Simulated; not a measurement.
# NiBaTb2O5, PBEsol +U: a self-consistent calculation at fixed positions

Program: an electronic-structure code (development build), plane waves with its own PAW datasets. The cell is strained, with displaced atoms. It was generated, and needn't be a real material.

## Input

Lengths are in Å, energies in eV and positions fractional. Keys for the starting density, mixing and convergence are left out.

```yaml
crystal:
  lattice:
    - [-0.14044, 5.858756, -0.040416]
    - [3.911056, -0.091601, 0.009947]
    - [1.870312, 2.923321, -5.602615]
  atoms:
    - { symbol: Ni, position: [0.502178, 0.508614, 0.999825], spin: 2.0 }
    - { symbol: Ba, position: [0.994555, 0.990736, 0.004926], spin: 0.0 }
    - { symbol: Tb, position: [0.692357, 0.210118, 0.60598], spin: 6.0 }
    - { symbol: Tb, position: [0.303544, 0.80583, 0.408116], spin: 6.0 }
    - { symbol: O, position: [0.087355, 0.30024, 0.355372], spin: 0.0 }
    - { symbol: O, position: [0.561948, 0.335157, 0.349729], spin: 0.0 }
    - { symbol: O, position: [0.921485, 0.655874, 0.647809], spin: 0.0 }
    - { symbol: O, position: [0.439398, 0.669252, 0.650198], spin: 0.0 }
    - { symbol: O, position: [0.509834, 0.999071, 0.992727], spin: 0.0 }
  symmetry: { detect: false, time_reversal: true }
kpoints:
  mp_grid: { grid: [4, 5, 3], shift: [0.5, 0.0, 0.5] }
magnetization:
  spin_polarized: true
scf:
  occupations: { method: gaussian, width: 0.0984 }
  lower_state_search: "off"
hamiltonian:
  pseudopotentials: { kind: paw }
  xc: pbesol
  hubbard:
    projectors: all-electron-ortho-atomic
    sites:
      - { species: Ni, l: d, u_eff: 4.94 }
      - { species: Tb, l: f, u_eff: 4.19 }
basis:
  ecutwfc: 420
```

## Result

- Free energy: -34153.3415 eV per cell, -3794.8157 eV per atom (its zero depends on the PAW datasets)
- Energy extrapolated to zero smearing: -34153.3415 eV per cell
- Valence electrons: 96
- k-points at the start of the run: 30
- Spin: collinear
- Total spin moment of the cell: about 14.0 μB

Electrons near each atom are the smooth valence density's integral over a sphere (radii in Å: Ni 1.38, Ba 1.40, Tb 1.40, O 0.95). The spheres may overlap, only waves up to 11 Å⁻¹ are summed, and the values aren't ionic charges. The spin moments are the program's own, from other spheres that don't overlap.

| Atom | Electrons | Spin moment, μB |
|---|---|---|
| Ni 1 | 17.50 | 1.52 |
| Ba 2 | 7.32 | 0.00 |
| Tb 3 | 17.18 | 5.83 |
| Tb 4 | 17.23 | 5.80 |
| O 5 | 5.64 | 0.08 |
| O 6 | 5.66 | 0.07 |
| O 7 | 5.68 | 0.07 |
| O 8 | 5.68 | 0.07 |
| O 9 | 5.76 | 0.04 |

Long-wave Fourier components of the smooth valence density, as its integral over the cell times exp(-iG·r), in electrons:

| h k l | d, Å | Re | Im |
|---|---|---|---|
| 0 0 1 | 5.587 | -10.6 | 1.25 |
| 1 0 1 | 5.215 | -24.3 | 0.93 |
| 1 0 0 | 5.156 | -26.3 | 0.43 |
| 0 1 0 | 3.694 | -6.47 | 0.14 |
| 0 1 1 | 3.683 | -5.22 | -0.15 |
| 1 -1 0 | 3.323 | -9.64 | -0.85 |
| 1 1 1 | 3.181 | -10.4 | 1.36 |
| 1 0 2 | 3.162 | 5.71 | -1.62 |
| 1 0 -1 | 3.123 | 6.02 | 2.07 |
| 2 0 1 | 2.927 | 25.8 | -0.33 |
| 1 -1 1 | 2.871 | 29.4 | -0.42 |
| 1 -1 -1 | 2.841 | 28.2 | 4.09 |
| 0 0 2 | 2.793 | 22.1 | -0.31 |
| 1 1 2 | 2.769 | 28.7 | -2.43 |

This state isn't known to be the ground state. An open f shell has many self-consistent states, and a run often ends in a higher one.
